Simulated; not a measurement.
# Pr2O4, r2SCAN: a self-consistent calculation at fixed positions

Program: an electronic-structure code (development build), plane waves with its own PAW datasets. The cell is a known structure type with other elements put in, at an estimated volume. It was generated, and needn't be a real material.

## Input

Lengths are in Å, energies in eV and positions fractional. Keys for the starting density, mixing and convergence are left out.

```yaml
crystal:
  lattice:
    - [2.66152405, 2.66152405, 0.0]
    - [-2.66152405, 2.66152405, 0.0]
    - [0.0, 0.0, 5.32304809]
  atoms:
    - { symbol: Pr, position: [0.0, 0.0, 0.0], spin: 1.0 }
    - { symbol: Pr, position: [0.5, 0.5, 0.5], spin: 1.0 }
    - { symbol: O, position: [0.5, 0.0, 0.25] }
    - { symbol: O, position: [0.0, 0.5, 0.75] }
    - { symbol: O, position: [0.5, 0.0, 0.75] }
    - { symbol: O, position: [0.0, 0.5, 0.25] }
kpoints:
  mp_grid: { grid: [5, 5, 4], shift: [0.5, 0.5, 0.5] }
magnetization:
  spin_polarized: true
scf:
  occupations: { method: fermi_dirac, width: 0.0167 }
hamiltonian:
  pseudopotentials: { kind: paw }
  xc: r2scan
basis:
  ecutwfc: 500
```

## Result

- Free energy: -16181.4989 eV per cell, -2696.9165 eV per atom (its zero depends on the PAW datasets)
- Energy extrapolated to zero smearing: -16181.4989 eV per cell
- Valence electrons: 50
- k-points at the start of the run: 50 (the crystal's symmetry wasn't imposed)
- Spin: collinear
- Total spin moment of the cell: about 2.0 μB

Electrons near each atom are the smooth valence density's integral over a sphere (radii in Å: Pr 1.40, O 0.95). The spheres may overlap, only waves up to 11 Å⁻¹ are summed, and the values aren't ionic charges. The spin moments are the program's own, from other spheres that don't overlap.

| Atom | Electrons | Spin moment, μB |
|---|---|---|
| Pr 1 | 10.59 | 1.14 |
| Pr 2 | 10.59 | 1.14 |
| O 3 | 5.75 | -0.11 |
| O 4 | 5.75 | -0.11 |
| O 5 | 5.75 | -0.11 |
| O 6 | 5.75 | -0.11 |

Long-wave Fourier components of the smooth valence density, as its integral over the cell times exp(-iG·r), in electrons:

| h k l | d, Å | Re | Im |
|---|---|---|---|
| 0 1 1 | 3.073 | 11.5 | 0.00 |
| 0 1 -1 | 3.073 | 11.5 | 0.00 |
| 1 0 1 | 3.073 | 11.5 | 0.00 |
| 1 0 -1 | 3.073 | 11.5 | 0.00 |
| 1 -1 0 | 2.662 | -7.59 | 0.00 |
| 1 1 0 | 2.662 | -7.61 | 0.00 |
| 0 0 2 | 2.662 | -7.59 | 0.00 |
| 0 2 0 | 1.882 | 14.8 | 0.00 |
| 2 0 0 | 1.882 | 14.8 | 0.00 |
| 1 -1 2 | 1.882 | 14.8 | 0.00 |
| 1 -1 -2 | 1.882 | 14.8 | 0.00 |
| 1 1 2 | 1.882 | 14.8 | 0.00 |
| 1 1 -2 | 1.882 | 14.8 | 0.00 |
| 2 -1 1 | 1.605 | 1.62 | 0.00 |

This state isn't known to be the ground state. An open f shell has many self-consistent states, and a run often ends in a higher one.
